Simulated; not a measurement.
# Cs2F6YHg, PBE with spin-orbit coupling: a self-consistent calculation at fixed positions

Program: an electronic-structure code (development build), plane waves with its own PAW datasets. The cell is a known structure type with other elements put in, then strained and with its atoms displaced. It was generated, and needn't be a real material.

## Input

Lengths are in Å, energies in eV and positions fractional. Keys for the starting density, mixing and convergence are left out.

```yaml
crystal:
  lattice:
    - [-0.031809, 4.592383, 4.607414]
    - [4.570084, -0.00993, 4.585535]
    - [4.563212, 4.563632, -0.003058]
  atoms:
    - { symbol: Cs, position: [0.251879, 0.245444, 0.252968] }
    - { symbol: Cs, position: [0.755246, 0.750986, 0.737174] }
    - { symbol: F, position: [0.785258, 0.221948, 0.214501] }
    - { symbol: F, position: [0.21039, 0.786147, 0.225823] }
    - { symbol: F, position: [0.228761, 0.760404, 0.782467] }
    - { symbol: F, position: [0.764769, 0.225114, 0.779696] }
    - { symbol: F, position: [0.228385, 0.209278, 0.788494] }
    - { symbol: F, position: [0.789117, 0.778037, 0.214626] }
    - { symbol: "Y", position: [0.995861, 0.003764, 0.003859] }
    - { symbol: Hg, position: [0.502516, 0.503614, 0.501472] }
kpoints:
  mp_grid: { grid: [4, 4, 4], shift: [0.5, 0.5, 0.0] }
magnetization:
  noncollinear: true
  spin_orbit: true
scf:
  occupations: { method: fermi_dirac }
hamiltonian:
  pseudopotentials: { kind: paw_fr }
  xc: pbe
basis:
  ecutwfc: 420
```

## Result

- Free energy: -33914.5216 eV per cell, -3391.4522 eV per atom (its zero depends on the PAW datasets)
- Energy extrapolated to zero smearing: -33914.4634 eV per cell
- Valence electrons: 91
- k-points at the start of the run: 32
- Spin: spinor wavefunctions, with every site's spin moment under 0.01 μB

Electrons near each atom are the smooth valence density's integral over a sphere (radii in Å: Cs 1.40, F 0.96, Y 1.40, Hg 1.40). The spheres may overlap, only waves up to 11 Å⁻¹ are summed, and the values aren't ionic charges.

| Atom | Electrons |
|---|---|
| Cs 1 | 6.70 |
| Cs 2 | 6.70 |
| F 3 | 6.76 |
| F 4 | 6.74 |
| F 5 | 6.71 |
| F 6 | 6.72 |
| F 7 | 6.74 |
| F 8 | 6.75 |
| Y 9 | 9.81 |
| Hg 10 | 18.39 |

Long-wave Fourier components of the smooth valence density, as its integral over the cell times exp(-iG·r), in electrons:

| h k l | d, Å | Re | Im |
|---|---|---|---|
| 1 0 0 | 5.329 | -1.52 | 0.39 |
| 0 1 0 | 5.296 | -1.57 | 0.32 |
| 0 0 1 | 5.285 | -1.25 | -0.10 |
| 1 1 1 | 5.280 | -2.13 | 0.66 |
| 1 1 0 | 4.598 | 26.7 | 0.39 |
| 1 0 1 | 4.583 | 26.4 | -2.49 |
| 0 1 1 | 4.582 | 26.4 | -2.39 |
| 1 0 -1 | 3.255 | 16.4 | 1.97 |
| 1 -1 0 | 3.254 | 15.9 | -1.08 |
| 2 1 1 | 3.252 | 16.0 | -1.37 |
| 0 1 -1 | 3.239 | 16.3 | -0.12 |
| 1 2 1 | 3.237 | 15.8 | -2.09 |
| 1 1 2 | 3.227 | 15.7 | -1.46 |
| 2 1 0 | 2.780 | -8.93 | 1.33 |

This state isn't known to be the ground state.
